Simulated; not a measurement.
# C3H5F3, r2SCAN: a self-consistent calculation at fixed positions

Program: an electronic-structure code (development build), plane waves with its own PAW datasets. The system is an isolated atom, molecule or cluster in a periodic box.

## Input

Lengths are in Å, energies in eV and positions fractional. Keys for the starting density, mixing and convergence are left out.

```yaml
crystal:
  lattice:
    - [11.094731, 0.0, 0.0]
    - [0.0, 11.346728, 0.0]
    - [0.0, 0.0, 12.11934]
  atoms:
    - { symbol: C, position: [0.539865661, 0.469040788, 0.500654049] }
    - { symbol: C, position: [0.487042829, 0.477434563, 0.621348618] }
    - { symbol: C, position: [0.473094365, 0.554479909, 0.430001421] }
    - { symbol: H, position: [0.636766834, 0.492809443, 0.508266328] }
    - { symbol: F, position: [0.525995847, 0.355166221, 0.464401339] }
    - { symbol: H, position: [0.396448889, 0.473695769, 0.616154526] }
    - { symbol: H, position: [0.509964889, 0.558787692, 0.655043501] }
    - { symbol: H, position: [0.524087927, 0.410621185, 0.66747576] }
    - { symbol: F, position: [0.363233166, 0.527106544, 0.418331776] }
    - { symbol: H, position: [0.475669455, 0.644833779, 0.46663532] }
    - { symbol: F, position: [0.533849304, 0.558248897, 0.33252424] }
kpoints:
  mp_grid: { grid: [1, 1, 1], shift: [0.0, 0.0, 0.0] }
magnetization:
  spin_polarized: false
scf:
  occupations: { method: fixed }
  lower_state_search: "off"
hamiltonian:
  pseudopotentials: { kind: paw }
  xc: r2scan
basis:
  ecutwfc: 500
```

## Result

- Free energy: -3262.8784 eV per cell, -296.6253 eV per atom (its zero depends on the PAW datasets)
- Valence electrons: 38
- k-points at the start of the run: 1
- Spin: not polarised

Electrons near each atom are the smooth valence density's integral over a sphere (radii in Å: C 1.06, H 0.66, F 0.96). The spheres may overlap, only waves up to 11 Å⁻¹ are summed, and the values aren't ionic charges.

| Atom | Electrons |
|---|---|
| C 1 | 4.91 |
| C 2 | 4.82 |
| C 3 | 5.69 |
| H 4 | 0.87 |
| F 5 | 6.85 |
| H 6 | 0.99 |
| H 7 | 0.94 |
| H 8 | 0.96 |
| F 9 | 6.98 |
| H 10 | 0.88 |
| F 11 | 6.88 |

Long-wave Fourier components of the smooth valence density, as its integral over the cell times exp(-iG·r), in electrons:

| h k l | d, Å | Re | Im |
|---|---|---|---|
| 0 0 1 | 12.119 | -29.9 | -7.87 |
| 0 1 0 | 11.347 | -32.8 | -1.54 |
| 1 0 0 | 11.095 | -33.5 | -2.46 |
| 0 1 1 | 8.283 | 28.2 | 9.35 |
| 0 1 -1 | 8.283 | 22.6 | -4.11 |
| 1 0 1 | 8.184 | 25.2 | 8.85 |
| 1 0 -1 | 8.184 | 27.0 | -4.21 |
| 1 1 0 | 7.933 | 30.3 | 4.66 |
| 1 -1 0 | 7.933 | 27.0 | 0.96 |
| 1 1 1 | 6.637 | -25.1 | -11.2 |
| 1 1 -1 | 6.637 | -22.2 | 0.34 |
| 1 -1 1 | 6.637 | -16.8 | -4.95 |
| 1 -1 -1 | 6.637 | -23.6 | 5.37 |
| 0 0 2 | 6.060 | 12.6 | 11.0 |

This state isn't known to be the ground state.
